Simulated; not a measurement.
# H2V2As2, PBE +U: a self-consistent calculation at fixed positions

Program: an electronic-structure code (development build), plane waves with its own PAW datasets. The cell is a known structure type with other elements put in, at an estimated volume. It was generated, and needn't be a real material.

## Input

Lengths are in Å, energies in eV and positions fractional. Keys for the starting density, mixing and convergence are left out.

```yaml
crystal:
  lattice:
    - [3.493805, 0.0, 0.0]
    - [0.0, 3.493805, 0.0]
    - [0.0, 0.0, 6.085528]
  atoms:
    - { symbol: H, position: [0.0, 0.5, 0.351] }
    - { symbol: H, position: [0.5, 0.0, 0.649] }
    - { symbol: V, position: [0.0, 0.0, 0.0] }
    - { symbol: V, position: [0.5, 0.5, 0.0] }
    - { symbol: As, position: [0.0, 0.5, 0.727] }
    - { symbol: As, position: [0.5, 0.0, 0.273] }
kpoints:
  mp_grid: { grid: [5, 5, 3], shift: [0.5, 0.5, 0.5] }
magnetization:
  spin_polarized: false
scf:
  occupations: { method: fermi_dirac }
  lower_state_search: "off"
hamiltonian:
  pseudopotentials: { kind: paw }
  xc: pbe
  hubbard:
    projectors: all-electron-ortho-atomic
    sites: [{ species: V, l: d, u_eff: 3.61 }]
basis:
  ecutwfc: 420
```

## Result

- Free energy: -15557.4188 eV per cell, -2592.9031 eV per atom (its zero depends on the PAW datasets)
- Energy extrapolated to zero smearing: -15557.3417 eV per cell
- Valence electrons: 58
- k-points at the start of the run: 12
- Spin: not polarised

Electrons near each atom are the smooth valence density's integral over a sphere (radii in Å: H 0.66, V 1.40, As 1.40). The spheres may overlap, only waves up to 11 Å⁻¹ are summed, and the values aren't ionic charges.

| Atom | Electrons |
|---|---|
| H 1 | 0.46 |
| H 2 | 0.46 |
| V 3 | 12.87 |
| V 4 | 12.87 |
| As 5 | 14.36 |
| As 6 | 14.36 |

Eigenvalues of the Hubbard occupation matrices (for one spin):

- V 3 3d: 0.29 0.34 0.34 0.48 0.62
- V 4 3d: 0.29 0.34 0.34 0.48 0.62

Long-wave Fourier components of the smooth valence density, as its integral over the cell times exp(-iG·r), in electrons:

| h k l | d, Å | Re | Im |
|---|---|---|---|
| 0 0 1 | 6.085 | 18.0 | 0.00 |
| 0 0 2 | 3.043 | -2.85 | 0.00 |
| 0 1 1 | 3.030 | 0.00 | -19.1 |
| 0 1 -1 | 3.030 | 0.00 | 19.1 |
| 1 0 1 | 3.030 | 0.00 | 19.1 |
| 1 0 -1 | 3.030 | 0.00 | -19.1 |
| 1 1 0 | 2.470 | -4.18 | 0.00 |
| 1 -1 0 | 2.470 | -4.18 | 0.00 |
| 0 1 2 | 2.295 | 0.00 | 3.68 |
| 0 1 -2 | 2.295 | 0.00 | -3.68 |
| 1 0 2 | 2.295 | 0.00 | -3.68 |
| 1 0 -2 | 2.295 | 0.00 | 3.68 |
| 1 1 1 | 2.289 | 16.0 | 0.00 |
| 1 1 -1 | 2.289 | 16.0 | 0.00 |

This state isn't known to be the ground state.
